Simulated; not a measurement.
# SmSe, r2SCAN: a self-consistent calculation at fixed positions

Program: an electronic-structure code (development build), plane waves with its own PAW datasets. The cell is a known structure type with other elements put in, at an estimated volume. It was generated, and needn't be a real material.

## Input

Lengths are in Å, energies in eV and positions fractional. Keys for the starting density, mixing and convergence are left out.

```yaml
crystal:
  lattice:
    - [0.0, 2.878684, 2.878684]
    - [2.878684, 0.0, 2.878684]
    - [2.878684, 2.878684, 0.0]
  atoms:
    - { symbol: Sm, position: [0.0, 0.0, 0.0] }
    - { symbol: Se, position: [0.5, 0.5, 0.5] }
kpoints:
  mp_grid: { grid: [5, 5, 5], shift: [0.0, 0.0, 0.0] }
magnetization:
  spin_polarized: false
scf:
  occupations: { method: fermi_dirac }
hamiltonian:
  pseudopotentials: { kind: paw }
  xc: r2scan
basis:
  ecutwfc: 500
```

## Result

- Free energy: -13735.7028 eV per cell, -6867.8514 eV per atom (its zero depends on the PAW datasets)
- Energy extrapolated to zero smearing: -13735.6496 eV per cell
- Valence electrons: 32
- k-points at the start of the run: 63 (the crystal's symmetry wasn't imposed)
- Spin: not polarised

Electrons near each atom are the smooth valence density's integral over a sphere (radii in Å: Sm 1.40, Se 1.40). The spheres may overlap, only waves up to 11 Å⁻¹ are summed, and the values aren't ionic charges.

| Atom | Electrons |
|---|---|
| Sm 1 | 13.77 |
| Se 2 | 15.32 |

Long-wave Fourier components of the smooth valence density, as its integral over the cell times exp(-iG·r), in electrons:

| h k l | d, Å | Re | Im |
|---|---|---|---|
| 0 0 1 | 3.324 | -2.12 | 0.00 |
| 0 1 0 | 3.324 | -2.12 | 0.00 |
| 1 0 0 | 3.324 | -2.11 | 0.00 |
| 1 1 1 | 3.324 | -2.12 | 0.00 |
| 0 1 1 | 2.879 | 19.0 | 0.00 |
| 1 0 1 | 2.879 | 19.0 | 0.00 |
| 1 1 0 | 2.879 | 19.0 | 0.00 |
| 0 1 -1 | 2.035 | 13.2 | 0.00 |
| 1 0 -1 | 2.035 | 13.2 | 0.00 |
| 1 1 2 | 2.035 | 13.2 | 0.00 |
| 1 2 1 | 2.035 | 13.2 | 0.00 |
| 1 -1 0 | 2.035 | 13.2 | 0.00 |
| 2 1 1 | 2.035 | 13.2 | 0.00 |
| 0 1 2 | 1.736 | -2.75 | 0.00 |

This state isn't known to be the ground state.
